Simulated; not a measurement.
# Au2Cr2S4, r2SCAN +U: a self-consistent calculation at fixed positions

Program: an electronic-structure code (development build), plane waves with its own PAW datasets. The cell matches entry 1510099 of the Crystallography Open Database, at 0.973 times its volume per atom.

## Input

Lengths are in Å, energies in eV and positions fractional. Keys for the starting density, mixing and convergence are left out.

```yaml
crystal:
  lattice:
    - [0.0, 1.99212083, 14.17785606]
    - [3.45046623, 0.0, 0.0]
    - [0.0, -1.99213074, 7.08892803]
  atoms:
    - { symbol: Au, position: [0.33275, 0.49995, 0.8327] }
    - { symbol: Au, position: [0.83275, 0.99995, 0.8327] }
    - { symbol: Cr, position: [0.3333, 0.0, 0.3333] }
    - { symbol: Cr, position: [0.8333, 0.5, 0.3333] }
    - { symbol: S, position: [0.44035, 0.49995, 0.9403] }
    - { symbol: S, position: [0.94035, 0.99995, 0.9403] }
    - { symbol: S, position: [0.22535, 0.49995, 0.7253] }
    - { symbol: S, position: [0.72535, 0.99995, 0.7253] }
kpoints:
  mp_grid: { grid: [3, 5, 6], shift: [0.5, 0.0, 0.5] }
magnetization:
  spin_polarized: true
scf:
  occupations: { method: gaussian, width: 0.2102 }
hamiltonian:
  pseudopotentials: { kind: paw }
  xc: r2scan
  hubbard:
    projectors: all-electron-ortho-atomic
    sites: [{ species: Cr, l: d, u: 5.14, j: 0.84 }]
basis:
  ecutwfc: 500
```

## Result

- Free energy: -36717.1540 eV per cell, -4589.6443 eV per atom (its zero depends on the PAW datasets)
- Energy extrapolated to zero smearing: -36717.1540 eV per cell
- Valence electrons: 90
- k-points at the start of the run: 45 (the crystal's symmetry wasn't imposed)
- Spin: collinear
- Total spin moment of the cell: about 6.0 μB

Electrons near each atom are the smooth valence density's integral over a sphere (radii in Å: Au 1.40, Cr 1.40, S 1.32). The spheres may overlap, only waves up to 11 Å⁻¹ are summed, and the values aren't ionic charges. The spin moments are the program's own, from other spheres that don't overlap.

| Atom | Electrons | Spin moment, μB |
|---|---|---|
| Au 1 | 17.93 | -0.01 |
| Au 2 | 17.93 | -0.01 |
| Cr 3 | 13.58 | 2.73 |
| Cr 4 | 13.58 | 2.73 |
| S 5 | 5.66 | -0.05 |
| S 6 | 5.66 | -0.05 |
| S 7 | 5.68 | -0.05 |
| S 8 | 5.68 | -0.05 |

Long-wave Fourier components of the smooth valence density, as its integral over the cell times exp(-iG·r), in electrons:

| h k l | d, Å | Re | Im |
|---|---|---|---|
| 2 0 1 | 7.089 | 0.10 | -0.28 |
| 4 0 2 | 3.545 | 39.1 | 0.48 |
| 0 0 1 | 2.959 | 6.19 | 11.0 |
| 1 1 0 | 2.959 | 6.19 | 11.0 |
| 1 -1 0 | 2.959 | 6.21 | 10.9 |
| 1 1 1 | 2.877 | -21.6 | 36.9 |
| 1 -1 1 | 2.877 | -21.5 | 36.9 |
| 2 0 0 | 2.877 | -21.5 | 36.9 |
| 2 0 2 | 2.605 | -14.8 | -26.1 |
| 3 1 1 | 2.605 | -14.8 | -26.1 |
| 3 -1 1 | 2.605 | -14.8 | -26.1 |
| 3 1 2 | 2.445 | -1.61 | 3.28 |
| 3 -1 2 | 2.445 | -1.61 | 3.27 |
| 4 0 1 | 2.445 | -1.61 | 3.27 |

This state isn't known to be the ground state.
